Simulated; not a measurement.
# Al2I3Si2, PBE: a self-consistent calculation at fixed positions

Program: an electronic-structure code (development build), plane waves with its own PAW datasets. The cell is a known structure type with other elements put in, at an estimated volume. It was generated, and needn't be a real material.

## Input

Lengths are in Å, energies in eV and positions fractional. Keys for the starting density, mixing and convergence are left out.

```yaml
crystal:
  lattice:
    - [0.0, 0.0, 5.075591]
    - [4.436705, 0.0, 0.0]
    - [2.218353, 10.115689, -2.537796]
  atoms:
    - { symbol: Al, position: [0.4323, 0.0677, 0.8646] }
    - { symbol: Al, position: [0.5677, 0.9323, 0.1354] }
    - { symbol: I, position: [0.1858, 0.8142, 0.3716] }
    - { symbol: I, position: [0.8142, 0.1858, 0.6284] }
    - { symbol: I, position: [0.0, 0.5, 0.0] }
    - { symbol: Si, position: [0.3563, 0.6437, 0.7126] }
    - { symbol: Si, position: [0.6437, 0.3563, 0.2874] }
kpoints:
  mp_grid: { grid: [4, 4, 2], shift: [0.0, 0.5, 0.0] }
magnetization:
  spin_polarized: false
scf:
  occupations: { method: fermi_dirac }
  lower_state_search: "off"
hamiltonian:
  pseudopotentials: { kind: paw }
  xc: pbe
basis:
  ecutwfc: 420
```

## Result

- Free energy: -24882.2803 eV per cell, -3554.6115 eV per atom (its zero depends on the PAW datasets)
- Energy extrapolated to zero smearing: -24882.1901 eV per cell
- Valence electrons: 65
- k-points at the start of the run: 16
- Spin: not polarised

Electrons near each atom are the smooth valence density's integral over a sphere (radii in Å: Al 1.40, I 1.40, Si 1.40). The spheres may overlap, only waves up to 11 Å⁻¹ are summed, and the values aren't ionic charges.

| Atom | Electrons |
|---|---|
| Al 1 | 1.75 |
| Al 2 | 1.75 |
| I 3 | 14.97 |
| I 4 | 14.97 |
| I 5 | 15.00 |
| Si 6 | 2.72 |
| Si 7 | 2.72 |

Long-wave Fourier components of the smooth valence density, as its integral over the cell times exp(-iG·r), in electrons:

| h k l | d, Å | Re | Im |
|---|---|---|---|
| 0 0 1 | 10.116 | -4.45 | 0.00 |
| 0 0 2 | 5.058 | 7.90 | 0.00 |
| 1 0 0 | 4.923 | 18.6 | 0.00 |
| 1 0 -1 | 4.923 | 18.6 | 0.00 |
| 0 1 0 | 4.334 | -3.03 | 0.00 |
| 0 1 1 | 4.334 | -3.03 | 0.00 |
| 1 0 -2 | 4.055 | -8.14 | 0.00 |
| 1 0 1 | 4.055 | -8.13 | 0.00 |
| 0 1 2 | 3.707 | -30.7 | 0.00 |
| 0 1 -1 | 3.707 | -30.7 | 0.00 |
| 0 0 3 | 3.372 | 28.2 | 0.00 |
| 1 1 0 | 3.340 | 12.1 | 0.00 |
| 1 -1 -1 | 3.340 | 12.1 | 0.00 |
| 1 1 1 | 3.172 | -26.4 | 0.00 |

This state isn't known to be the ground state.
